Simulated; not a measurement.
# LiCoO2, r2SCAN with spin-orbit coupling: a self-consistent calculation at fixed positions

Program: an electronic-structure code (development build), plane waves with its own PAW datasets. The cell is strained, with displaced atoms. It was generated, and needn't be a real material.

## Input

Lengths are in Å, energies in eV and positions fractional. Keys for the starting density, mixing and convergence are left out.

```yaml
crystal:
  lattice:
    - [1.426232, 2.48901, -0.006501]
    - [-1.445099, 2.499904, 0.010368]
    - [-0.021772, -1.659257, 4.812352]
  atoms:
    - { symbol: Li, position: [0.494379, 0.49005, 0.506875] }
    - { symbol: Co, position: [0.991894, 0.975928, 0.979649], spin: 3, spin_axis: [-0.00428, -0.32596, 0.94537] }
    - { symbol: O, position: [0.291222, 0.197548, 0.729835] }
    - { symbol: O, position: [0.754579, 0.737346, 0.18458] }
kpoints:
  mp_grid: { grid: [7, 7, 4], shift: [0.5, 0.5, 0.0] }
magnetization:
  noncollinear: true
  spin_orbit: true
scf:
  occupations: { method: gaussian, width: 0.1708 }
hamiltonian:
  pseudopotentials: { kind: paw_fr }
  xc: r2scan
basis:
  ecutwfc: 500
```

## Result

- Free energy: -6473.2066 eV per cell, -1618.3017 eV per atom (its zero depends on the PAW datasets)
- Energy extrapolated to zero smearing: -6473.2017 eV per cell
- Valence electrons: 32
- k-points at the start of the run: 196
- Spin: spinor wavefunctions
- Total spin moment of the cell: about (0.0, -0.6, 1.9) μB

Electrons near each atom are the smooth valence density's integral over a sphere (radii in Å: Li 1.40, Co 1.39, O 0.95). The spheres may overlap, only waves up to 11 Å⁻¹ are summed, and the values aren't ionic charges. The spin moments are the program's own, under a smooth weight round each atom that overlaps its neighbours', so an atom can show some of a neighbour's spin and they needn't add up to the total.

| Atom | Electrons | Spin moment (x, y, z), μB |
|---|---|---|
| Li 1 | 3.55 | 0.00, -0.01, 0.02 |
| Co 2 | 17.32 | -0.01, -0.58, 1.71 |
| O 3 | 5.73 | 0.00, -0.06, 0.18 |
| O 4 | 5.75 | 0.00, -0.10, 0.28 |

Long-wave Fourier components of the smooth valence density, as its integral over the cell times exp(-iG·r), in electrons:

| h k l | d, Å | Re | Im |
|---|---|---|---|
| 0 0 1 | 4.813 | 13.7 | 2.43 |
| 0 1 0 | 2.465 | 10.2 | 1.76 |
| 1 1 -1 | 2.457 | 8.24 | 0.82 |
| 1 0 0 | 2.441 | 8.47 | 0.61 |
| 0 0 2 | 2.407 | 6.08 | -1.11 |
| 1 1 0 | 2.359 | 4.82 | 1.89 |
| 1 0 -1 | 2.353 | 5.64 | 2.30 |
| 0 1 -1 | 2.352 | 5.31 | 0.89 |
| 0 1 1 | 2.064 | 16.5 | 5.58 |
| 1 1 -2 | 2.051 | 16.6 | -3.00 |
| 1 0 1 | 2.035 | 17.0 | 2.46 |
| 1 0 -2 | 1.890 | 6.79 | -1.45 |
| 1 1 1 | 1.889 | 6.51 | 2.65 |
| 0 1 -2 | 1.879 | 5.56 | -0.44 |

A later search on this cell and these settings reached a state 126 meV per atom lower, so the state above isn't the ground state.
